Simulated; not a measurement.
# BaTmS2, PBE with spin-orbit coupling: a self-consistent calculation at fixed positions

Program: an electronic-structure code (development build), plane waves with its own PAW datasets. The cell is a known structure type with other elements put in, at an estimated volume. It was generated, and needn't be a real material.

## Input

Lengths are in Å, energies in eV and positions fractional. Keys for the starting density, mixing and convergence are left out.

```yaml
crystal:
  lattice:
    - [1.982461, 3.433719, 0.0]
    - [-1.982461, 3.433719, 0.0]
    - [0.0, -2.289146, 7.259861]
  atoms:
    - { symbol: Ba, position: [0.0, 0.0, 0.0] }
    - { symbol: Tm, position: [0.5, 0.5, 0.5], spin: 2, spin_axis: [-0.92347, -0.02733, -0.38269] }
    - { symbol: S, position: [0.23376, 0.23376, 0.70128] }
    - { symbol: S, position: [0.76624, 0.76624, 0.29872] }
kpoints:
  mp_grid: { grid: [5, 5, 3], shift: [0.0, 0.0, 0.0] }
magnetization:
  noncollinear: true
  spin_orbit: true
scf:
  occupations: { method: fermi_dirac }
hamiltonian:
  pseudopotentials: { kind: paw_fr }
  xc: pbe
basis:
  ecutwfc: 420
```

## Result

- Free energy: -20693.4265 eV per cell, -5173.3566 eV per atom (its zero depends on the PAW datasets)
- Energy extrapolated to zero smearing: -20693.3218 eV per cell
- Valence electrons: 45
- k-points at the start of the run: 38
- Spin: spinor wavefunctions
- Total spin moment of the cell: about (-0.8, -0.3, -0.5) μB

Electrons near each atom are the smooth valence density's integral over a sphere (radii in Å: Ba 1.40, Tm 1.40, S 1.32). The spheres may overlap, only waves up to 11 Å⁻¹ are summed, and the values aren't ionic charges. The spin moments are the program's own, under a smooth weight round each atom that overlaps its neighbours', so an atom can show some of a neighbour's spin and they needn't add up to the total.

| Atom | Electrons | Spin moment (x, y, z), μB |
|---|---|---|
| Ba 1 | 7.46 | 0.01, 0.00, 0.01 |
| Tm 2 | 20.91 | -0.76, -0.33, -0.53 |
| S 3 | 5.45 | 0.00, 0.00, 0.00 |
| S 4 | 5.45 | 0.00, 0.00, 0.00 |

Long-wave Fourier components of the smooth valence density, as its integral over the cell times exp(-iG·r), in electrons:

| h k l | d, Å | Re | Im |
|---|---|---|---|
| 0 0 1 | 7.260 | -16.3 | 0.00 |
| 0 0 2 | 3.630 | 16.1 | 0.00 |
| 0 1 0 | 3.392 | -11.9 | 0.00 |
| 1 0 0 | 3.392 | -11.9 | 0.00 |
| 1 1 -1 | 3.392 | -11.9 | 0.00 |
| 0 1 -1 | 3.275 | 14.4 | 0.00 |
| 1 0 -1 | 3.275 | 14.4 | 0.00 |
| 1 1 0 | 3.275 | 14.4 | 0.00 |
| 0 1 1 | 2.904 | 23.4 | 0.00 |
| 1 0 1 | 2.904 | 23.4 | 0.00 |
| 1 1 -2 | 2.904 | 23.4 | 0.00 |
| 0 1 -2 | 2.697 | -9.92 | 0.00 |
| 1 0 -2 | 2.697 | -9.92 | 0.00 |
| 1 1 1 | 2.697 | -9.92 | 0.00 |

This state isn't known to be the ground state. An open f shell has many self-consistent states, and a run often ends in a higher one.
